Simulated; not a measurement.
# Mn4Pt4, a composed functional: a self-consistent calculation at fixed positions

Program: an electronic-structure code (development build), plane waves with its own PAW datasets. The cell is disordered. It was generated, and needn't be a real material.

## Input

Lengths are in Å, energies in eV and positions fractional. Keys for the starting density, mixing and convergence are left out.

```yaml
crystal:
  lattice:
    - [5.649573, 1.464781, -0.297297]
    - [0.205312, 4.168305, -0.922852]
    - [0.243899, 0.027018, 4.949175]
  atoms:
    - { symbol: Mn, position: [0.148349, 0.335873, 0.434018] }
    - { symbol: Mn, position: [0.927864, 0.182481, 0.790449] }
    - { symbol: Pt, position: [0.060401, 0.659436, 0.933812] }
    - { symbol: Pt, position: [0.355356, 0.94979, 0.024729] }
    - { symbol: Pt, position: [0.302336, 0.79797, 0.545943] }
    - { symbol: Pt, position: [0.53366, 0.212335, 0.633092] }
    - { symbol: Mn, position: [0.732779, 0.610103, 0.526361] }
    - { symbol: Mn, position: [0.523868, 0.40345, 0.13428] }
kpoints:
  mp_grid: { grid: [3, 5, 4], shift: [0.0, 0.5, 0.0] }
magnetization:
  spin_polarized: false
scf:
  occupations: { method: fermi_dirac }
  lower_state_search: "off"
hamiltonian:
  pseudopotentials: { kind: paw }
  xc: { exchange: r2scan, correlation: pbesol }
basis:
  ecutwfc: 500
```

## Result

- Free energy: -65824.3674 eV per cell, -8228.0459 eV per atom (its zero depends on the PAW datasets)
- Energy extrapolated to zero smearing: -65824.1399 eV per cell
- Valence electrons: 132
- k-points at the start of the run: 31
- Spin: not polarised

Electrons near each atom are the smooth valence density's integral over a sphere (radii in Å: Mn 1.40, Pt 1.40). The spheres may overlap, only waves up to 11 Å⁻¹ are summed, and the values aren't ionic charges.

| Atom | Electrons |
|---|---|
| Mn 1 | 15.27 |
| Mn 2 | 15.10 |
| Pt 3 | 17.32 |
| Pt 4 | 17.57 |
| Pt 5 | 17.82 |
| Pt 6 | 17.55 |
| Mn 7 | 14.94 |
| Mn 8 | 14.99 |

Long-wave Fourier components of the smooth valence density, as its integral over the cell times exp(-iG·r), in electrons:

| h k l | d, Å | Re | Im |
|---|---|---|---|
| 1 0 0 | 5.559 | -9.80 | -18.7 |
| 0 0 1 | 4.837 | -8.65 | 18.4 |
| 0 1 0 | 3.977 | -7.78 | -5.30 |
| 1 1 0 | 3.844 | 4.75 | -7.46 |
| 1 0 1 | 3.773 | -2.20 | 6.45 |
| 1 0 -1 | 3.536 | 12.4 | -15.9 |
| 0 1 -1 | 3.464 | 6.91 | -6.03 |
| 1 1 -1 | 3.285 | 11.4 | 3.54 |
| 1 -1 0 | 2.846 | -13.6 | -15.4 |
| 1 1 1 | 2.793 | 8.44 | 14.7 |
| 0 1 1 | 2.789 | 9.54 | 13.5 |
| 2 0 0 | 2.780 | 9.06 | -1.86 |
| 2 1 0 | 2.703 | -10.9 | 0.21 |
| 1 -1 1 | 2.685 | -10.3 | -22.3 |

This state isn't known to be the ground state.
